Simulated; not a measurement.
# NdBe, r2SCAN: a self-consistent calculation at fixed positions

Program: an electronic-structure code (development build), plane waves with its own PAW datasets. The cell is a known structure type with other elements put in, at an estimated volume. It was generated, and needn't be a real material.

## Input

Lengths are in Å, energies in eV and positions fractional. Keys for the starting density, mixing and convergence are left out.

```yaml
crystal:
  lattice:
    - [0.0, 2.738854, 2.738854]
    - [2.738854, 0.0, 2.738854]
    - [2.738854, 2.738854, 0.0]
  atoms:
    - { symbol: Nd, position: [0.0, 0.0, 0.0] }
    - { symbol: Be, position: [0.5, 0.5, 0.5] }
kpoints:
  mp_grid: { grid: [6, 6, 6], shift: [0.0, 0.0, 0.0] }
magnetization:
  spin_polarized: false
scf:
  occupations: { method: gaussian, width: 0.1506 }
  lower_state_search: standard
hamiltonian:
  pseudopotentials: { kind: paw }
  xc: r2scan
basis:
  ecutwfc: 500
```

## Result

- Free energy: -7434.0072 eV per cell, -3717.0036 eV per atom (its zero depends on the PAW datasets)
- Energy extrapolated to zero smearing: -7433.9412 eV per cell
- Valence electrons: 16
- k-points at the start of the run: 112 (the crystal's symmetry wasn't imposed)
- Spin: not polarised

Electrons near each atom are the smooth valence density's integral over a sphere (radii in Å: Nd 1.40, Be 1.31). The spheres may overlap, only waves up to 11 Å⁻¹ are summed, and the values aren't ionic charges.

| Atom | Electrons |
|---|---|
| Nd 1 | 11.62 |
| Be 2 | 1.86 |

Long-wave Fourier components of the smooth valence density, as its integral over the cell times exp(-iG·r), in electrons:

| h k l | d, Å | Re | Im |
|---|---|---|---|
| 0 0 1 | 3.163 | 6.28 | 0.00 |
| 0 1 0 | 3.163 | 6.27 | 0.00 |
| 1 0 0 | 3.163 | 6.28 | 0.00 |
| 1 1 1 | 3.163 | 6.28 | 0.00 |
| 0 1 1 | 2.739 | 6.12 | 0.00 |
| 1 0 1 | 2.739 | 6.12 | 0.00 |
| 1 1 0 | 2.739 | 6.12 | 0.00 |
| 0 1 -1 | 1.937 | 2.89 | 0.00 |
| 1 0 -1 | 1.937 | 2.87 | 0.00 |
| 1 1 2 | 1.937 | 2.87 | 0.00 |
| 1 2 1 | 1.937 | 2.89 | 0.00 |
| 1 -1 0 | 1.937 | 2.89 | 0.00 |
| 2 1 1 | 1.937 | 2.87 | 0.00 |
| 0 1 2 | 1.652 | 1.72 | 0.00 |

This state isn't known to be the ground state.
